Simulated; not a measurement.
# NaCd15S16, r2SCAN: a self-consistent calculation at fixed positions

Program: an electronic-structure code (development build), plane waves with its own PAW datasets. The cell is a crystal's, with a point defect. It was generated, and needn't be a real material.

## Input

Lengths are in Å, energies in eV and positions fractional. Keys for the starting density, mixing and convergence are left out.

```yaml
crystal:
  lattice:
    - [-5.88819472, 5.88819472, 5.88819472]
    - [5.88819472, -5.88819472, 5.88819472]
    - [5.88819472, 5.88819472, -5.88819472]
  atoms:
    - { symbol: Na, position: [0.0, 0.0, 0.0] }
    - { symbol: Cd, position: [0.0, 0.25, 0.75] }
    - { symbol: Cd, position: [0.0, 0.5, 0.5] }
    - { symbol: Cd, position: [0.0, 0.75, 0.25] }
    - { symbol: Cd, position: [0.25, 0.0, 0.75] }
    - { symbol: Cd, position: [0.25, 0.25, 0.5] }
    - { symbol: Cd, position: [0.25, 0.5, 0.25] }
    - { symbol: Cd, position: [0.25, 0.75, 0.0] }
    - { symbol: Cd, position: [0.5, 0.0, 0.5] }
    - { symbol: Cd, position: [0.5, 0.25, 0.25] }
    - { symbol: Cd, position: [0.5, 0.5, 0.0] }
    - { symbol: Cd, position: [0.5, 0.75, 0.75] }
    - { symbol: Cd, position: [0.75, 0.0, 0.25] }
    - { symbol: Cd, position: [0.75, 0.25, 0.0] }
    - { symbol: Cd, position: [0.75, 0.5, 0.75] }
    - { symbol: Cd, position: [0.75, 0.75, 0.5] }
    - { symbol: S, position: [0.25, 0.25, 0.25], spin: 0.25 }
    - { symbol: S, position: [0.25, 0.5, 0.0] }
    - { symbol: S, position: [0.25, 0.75, 0.75] }
    - { symbol: S, position: [0.25, 0.0, 0.5] }
    - { symbol: S, position: [0.5, 0.25, 0.0] }
    - { symbol: S, position: [0.5, 0.5, 0.75] }
    - { symbol: S, position: [0.5, 0.75, 0.5] }
    - { symbol: S, position: [0.5, 0.0, 0.25] }
    - { symbol: S, position: [0.75, 0.25, 0.75] }
    - { symbol: S, position: [0.75, 0.5, 0.5] }
    - { symbol: S, position: [0.75, 0.75, 0.25] }
    - { symbol: S, position: [0.75, 0.0, 0.0], spin: 0.25 }
    - { symbol: S, position: [0.0, 0.25, 0.5] }
    - { symbol: S, position: [0.0, 0.5, 0.25] }
    - { symbol: S, position: [0.0, 0.75, 0.0], spin: 0.25 }
    - { symbol: S, position: [0.0, 0.0, 0.75], spin: 0.25 }
kpoints:
  mp_grid: { grid: [2, 2, 2], shift: [0.0, 0.0, 0.0] }
magnetization:
  spin_polarized: true
scf:
  occupations: { method: fermi_dirac }
hamiltonian:
  pseudopotentials: { kind: paw }
  xc: r2scan
basis:
  ecutwfc: 500
```

## Result

- Free energy: -140029.3471 eV per cell, -4375.9171 eV per atom (its zero depends on the PAW datasets)
- Energy extrapolated to zero smearing: -140029.2389 eV per cell
- Valence electrons: 405
- k-points at the start of the run: 3
- Spin: collinear, with every site's spin moment under 0.01 μB

Electrons near each atom are the smooth valence density's integral over a sphere (radii in Å: Na 1.40, Cd 1.40, S 1.32). The spheres may overlap, only waves up to 11 Å⁻¹ are summed, and the values aren't ionic charges.

| Atom | Electrons |
|---|---|
| Na 1 | 8.52 |
| Cd 2 | 18.72 |
| Cd 3 | 18.72 |
| Cd 4 | 18.72 |
| Cd 5 | 18.72 |
| Cd 6 | 18.72 |
| Cd 7 | 18.72 |
| Cd 8 | 18.72 |
| Cd 9 | 18.72 |
| Cd 10 | 18.72 |
| Cd 11 | 18.72 |
| Cd 12 | 18.72 |
| Cd 13 | 18.72 |
| Cd 14 | 18.72 |
| Cd 15 | 18.72 |
| Cd 16 | 18.72 |
| S 17 | 5.34 |
| S 18 | 5.37 |
| S 19 | 5.37 |
| S 20 | 5.37 |
| S 21 | 5.37 |
| S 22 | 5.37 |
| S 23 | 5.37 |
| S 24 | 5.37 |
| S 25 | 5.37 |
| S 26 | 5.37 |
| S 27 | 5.37 |
| S 28 | 5.34 |
| S 29 | 5.37 |
| S 30 | 5.37 |
| S 31 | 5.34 |
| S 32 | 5.34 |

Long-wave Fourier components of the smooth valence density, as its integral over the cell times exp(-iG·r), in electrons:

| h k l | d, Å | Re | Im |
|---|---|---|---|
| 0 0 1 | 8.327 | -10.2 | 0.00 |
| 0 1 0 | 8.327 | -10.2 | 0.00 |
| 0 1 -1 | 8.327 | -10.2 | 0.00 |
| 1 0 0 | 8.327 | -10.2 | 0.00 |
| 1 0 -1 | 8.327 | -10.2 | 0.00 |
| 1 -1 0 | 8.327 | -10.2 | 0.00 |
| 1 1 -1 | 5.888 | -9.62 | 0.00 |
| 1 -1 1 | 5.888 | -9.62 | 0.00 |
| 1 -1 -1 | 5.888 | -9.62 | 0.00 |
| 0 1 1 | 4.808 | -8.98 | 0.11 |
| 0 1 -2 | 4.808 | -8.98 | 0.11 |
| 0 2 -1 | 4.808 | -8.98 | -0.11 |
| 1 0 1 | 4.808 | -8.98 | 0.11 |
| 1 0 -2 | 4.808 | -8.98 | 0.11 |

This state isn't known to be the ground state.
